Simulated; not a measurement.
# C2Cl2H4, a composed functional: a self-consistent calculation at fixed positions

Program: an electronic-structure code (development build), plane waves with its own PAW datasets. The system is an isolated atom, molecule or cluster in a periodic box.

## Input

Lengths are in Å, energies in eV and positions fractional. Keys for the starting density, mixing and convergence are left out.

```yaml
crystal:
  lattice:
    - [11.600959, 0.0, 0.0]
    - [0.0, 12.214302, 0.0]
    - [0.0, 0.0, 11.831014]
  atoms:
    - { symbol: C, position: [0.48055082, 0.505561353, 0.440872437] }
    - { symbol: C, position: [0.466231207, 0.560253222, 0.555424924] }
    - { symbol: Cl, position: [0.542446382, 0.374036328, 0.454190416] }
    - { symbol: H, position: [0.393811653, 0.499458726, 0.406035544] }
    - { symbol: H, position: [0.535561469, 0.55537303, 0.386153944] }
    - { symbol: H, position: [0.412746084, 0.625963672, 0.55105581] }
    - { symbol: H, position: [0.439186012, 0.501311818, 0.613846056] }
    - { symbol: Cl, position: [0.606188347, 0.610766797, 0.600091534] }
kpoints:
  mp_grid: { grid: [1, 1, 1], shift: [0, 0, 0] }
magnetization:
  spin_polarized: false
scf:
  occupations: { method: fermi_dirac }
hamiltonian:
  pseudopotentials: { kind: paw }
  xc:
    exchange: pbe
    correlation: pbe
    exx: { coeff: 0.489, omega: 0.257 }
basis:
  ecutwfc: 420
```

## Result

- Free energy: -2728.9916 eV per cell, -341.1239 eV per atom (its zero depends on the PAW datasets)
- Valence electrons: 26
- k-points at the start of the run: 1
- Spin: not polarised

Electrons near each atom are the smooth valence density's integral over a sphere (radii in Å: C 1.06, Cl 1.28, H 0.66). The spheres may overlap, only waves up to 11 Å⁻¹ are summed, and the values aren't ionic charges.

| Atom | Electrons |
|---|---|
| C 1 | 4.54 |
| C 2 | 4.62 |
| Cl 3 | 6.38 |
| H 4 | 0.89 |
| H 5 | 0.88 |
| H 6 | 0.99 |
| H 7 | 0.94 |
| Cl 8 | 6.34 |

Long-wave Fourier components of the smooth valence density, as its integral over the cell times exp(-iG·r), in electrons:

| h k l | d, Å | Re | Im |
|---|---|---|---|
| 0 1 0 | 12.214 | -20.8 | 2.03 |
| 0 0 1 | 11.831 | -22.2 | 1.78 |
| 1 0 0 | 11.601 | -22.7 | 3.59 |
| 0 1 1 | 8.498 | 13.5 | -2.38 |
| 0 1 -1 | 8.498 | 22.0 | 0.05 |
| 1 1 0 | 8.412 | 17.4 | -3.27 |
| 1 -1 0 | 8.412 | 19.1 | -1.01 |
| 1 0 1 | 8.283 | 17.9 | -3.72 |
| 1 0 -1 | 8.283 | 21.1 | -1.79 |
| 1 1 1 | 6.856 | -10.6 | 1.18 |
| 1 1 -1 | 6.856 | -20.0 | 3.01 |
| 1 -1 1 | 6.856 | -18.3 | 3.25 |
| 1 -1 -1 | 6.856 | -13.8 | -1.07 |
| 0 2 0 | 6.107 | 9.30 | -3.89 |

This state isn't known to be the ground state.
